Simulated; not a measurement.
# YV2O8K3, a composed functional: a self-consistent calculation at fixed positions

Program: an electronic-structure code (development build), plane waves with its own PAW datasets. The cell is strained, with displaced atoms. It was generated, and needn't be a real material.

## Input

Lengths are in Å, energies in eV and positions fractional. Keys for the starting density, mixing and convergence are left out.

```yaml
crystal:
  lattice:
    - [5.89607662, 0.02372929, 0.00131137]
    - [-2.92748813, 5.03426924, 0.01657833]
    - [0.00169897, 0.02578205, 7.73572019]
  atoms:
    - { symbol: "Y", position: [0.01024101, 0.01189149, 0.50770078] }
    - { symbol: V, position: [0.6620502, 0.32310518, 0.74291276] }
    - { symbol: V, position: [0.32230141, 0.66744824, 0.24089654] }
    - { symbol: O, position: [0.66820636, 0.32333192, 0.95551976] }
    - { symbol: O, position: [0.32680882, 0.66728623, 0.03955732] }
    - { symbol: O, position: [0.35530301, 0.17322792, 0.67847341] }
    - { symbol: O, position: [0.83179335, 0.18568208, 0.6753876] }
    - { symbol: O, position: [0.80941577, 0.64445966, 0.66974226] }
    - { symbol: O, position: [0.17573453, 0.35001613, 0.32518176] }
    - { symbol: O, position: [0.16041191, 0.81562279, 0.33364106] }
    - { symbol: O, position: [0.6364707, 0.82357905, 0.32811763] }
    - { symbol: K, position: [0.6654274, 0.3334182, 0.29260224] }
    - { symbol: K, position: [0.33890655, 0.67231444, 0.71399624] }
    - { symbol: K, position: [0.99474206, 0.99814856, 0.99835509] }
kpoints:
  mp_grid: { grid: [4, 4, 3], shift: [0.5, 0.0, 0.0] }
magnetization:
  spin_polarized: false
scf:
  occupations: { method: fermi_dirac }
  lower_state_search: "off"
hamiltonian:
  pseudopotentials: { kind: paw }
  xc: { exchange: { b88: 0.74, rpbe: 0.26 }, correlation: pbe }
basis:
  ecutwfc: 420
```

## Result

- Free energy: -18888.8910 eV per cell, -1349.2065 eV per atom (its zero depends on the PAW datasets)
- Energy extrapolated to zero smearing: -18888.8910 eV per cell
- Valence electrons: 112
- k-points at the start of the run: 24
- Spin: not polarised

Electrons near each atom are the smooth valence density's integral over a sphere (radii in Å: Y 1.40, V 1.40, O 0.95, K 1.40). The spheres may overlap, only waves up to 11 Å⁻¹ are summed, and the values aren't ionic charges.

| Atom | Electrons |
|---|---|
| Y 1 | 9.08 |
| V 2 | 15.62 |
| V 3 | 15.31 |
| O 4 | 5.72 |
| O 5 | 5.85 |
| O 6 | 5.83 |
| O 7 | 5.83 |
| O 8 | 5.76 |
| O 9 | 5.75 |
| O 10 | 5.75 |
| O 11 | 5.71 |
| K 12 | 7.86 |
| K 13 | 7.87 |
| K 14 | 7.79 |

Long-wave Fourier components of the smooth valence density, as its integral over the cell times exp(-iG·r), in electrons:

| h k l | d, Å | Re | Im |
|---|---|---|---|
| 0 0 1 | 7.736 | -10.3 | 0.93 |
| 1 0 0 | 5.109 | -4.70 | -0.55 |
| 1 -1 0 | 5.073 | -6.39 | 0.08 |
| 0 1 0 | 5.046 | -4.30 | -0.90 |
| 1 0 1 | 4.270 | -24.0 | -1.86 |
| 1 0 -1 | 4.256 | 12.8 | 0.49 |
| 1 -1 -1 | 4.248 | -23.7 | 0.78 |
| 0 1 1 | 4.239 | 13.3 | 2.14 |
| 1 -1 1 | 4.236 | 11.1 | 1.96 |
| 0 1 -1 | 4.213 | -23.8 | -0.11 |
| 0 0 2 | 3.868 | -25.5 | -1.27 |
| 1 0 2 | 3.089 | 17.6 | 0.45 |
| 1 -1 -2 | 3.080 | 16.9 | 0.25 |
| 0 1 2 | 3.080 | 18.5 | 1.07 |

This state isn't known to be the ground state.
